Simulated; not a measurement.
# Al2O4H2, PBE: a self-consistent calculation at fixed positions

Program: an electronic-structure code (development build), plane waves with its own PAW datasets. The cell is strained, with displaced atoms. It was generated, and needn't be a real material.

## Input

Lengths are in Å, energies in eV and positions fractional. Keys for the starting density, mixing and convergence are left out.

```yaml
crystal:
  lattice:
    - [2.855774, 0.035603, -0.014416]
    - [1.352126, -5.878105, 0.01899]
    - [0.018591, 0.015877, -3.629234]
  atoms:
    - { symbol: Al, position: [0.661264, 0.633653, 0.755446] }
    - { symbol: Al, position: [0.309168, 0.362824, 0.259939] }
    - { symbol: O, position: [0.2785, 0.416782, 0.78514] }
    - { symbol: O, position: [0.696881, 0.585205, 0.270766] }
    - { symbol: O, position: [0.070012, 0.837982, 0.774991] }
    - { symbol: O, position: [0.911488, 0.156625, 0.293777] }
    - { symbol: H, position: [0.023769, 0.957352, 0.62217] }
    - { symbol: H, position: [0.990485, 0.037385, 0.116101] }
kpoints:
  mp_grid: { grid: [6, 3, 5], shift: [0.5, 0.5, 0.5] }
magnetization:
  spin_polarized: false
scf:
  occupations: { method: gaussian, width: 0.1511 }
  lower_state_search: "off"
hamiltonian:
  pseudopotentials: { kind: paw }
  xc: pbe
basis:
  ecutwfc: 420
```

## Result

- Free energy: -3384.1742 eV per cell, -423.0218 eV per atom (its zero depends on the PAW datasets)
- Energy extrapolated to zero smearing: -3384.1742 eV per cell
- Valence electrons: 32
- k-points at the start of the run: 45
- Spin: not polarised

Electrons near each atom are the smooth valence density's integral over a sphere (radii in Å: Al 1.40, O 0.95, H 0.66). The spheres may overlap, only waves up to 11 Å⁻¹ are summed, and the values aren't ionic charges.

| Atom | Electrons |
|---|---|
| Al 1 | 4.35 |
| Al 2 | 4.26 |
| O 3 | 5.97 |
| O 4 | 5.96 |
| O 5 | 6.07 |
| O 6 | 6.02 |
| H 7 | 1.27 |
| H 8 | 1.11 |

Long-wave Fourier components of the smooth valence density, as its integral over the cell times exp(-iG·r), in electrons:

| h k l | d, Å | Re | Im |
|---|---|---|---|
| 0 1 0 | 5.894 | -4.60 | 0.17 |
| 0 0 1 | 3.629 | -0.14 | 0.07 |
| 0 1 -1 | 3.102 | 3.30 | 0.68 |
| 0 1 1 | 3.078 | -4.57 | 0.64 |
| 0 2 0 | 2.947 | 1.43 | -0.14 |
| 1 0 0 | 2.791 | 6.09 | 0.20 |
| 1 1 0 | 2.759 | 5.94 | 0.36 |
| 1 -1 0 | 2.338 | 6.72 | 0.43 |
| 0 2 -1 | 2.297 | 13.2 | 2.54 |
| 1 2 0 | 2.283 | 6.50 | 0.42 |
| 0 2 1 | 2.278 | -12.5 | 2.11 |
| 1 0 1 | 2.225 | 9.76 | -1.07 |
| 1 1 1 | 2.204 | -10.6 | 1.19 |
| 1 0 -1 | 2.200 | -10.2 | -2.66 |

This state isn't known to be the ground state.
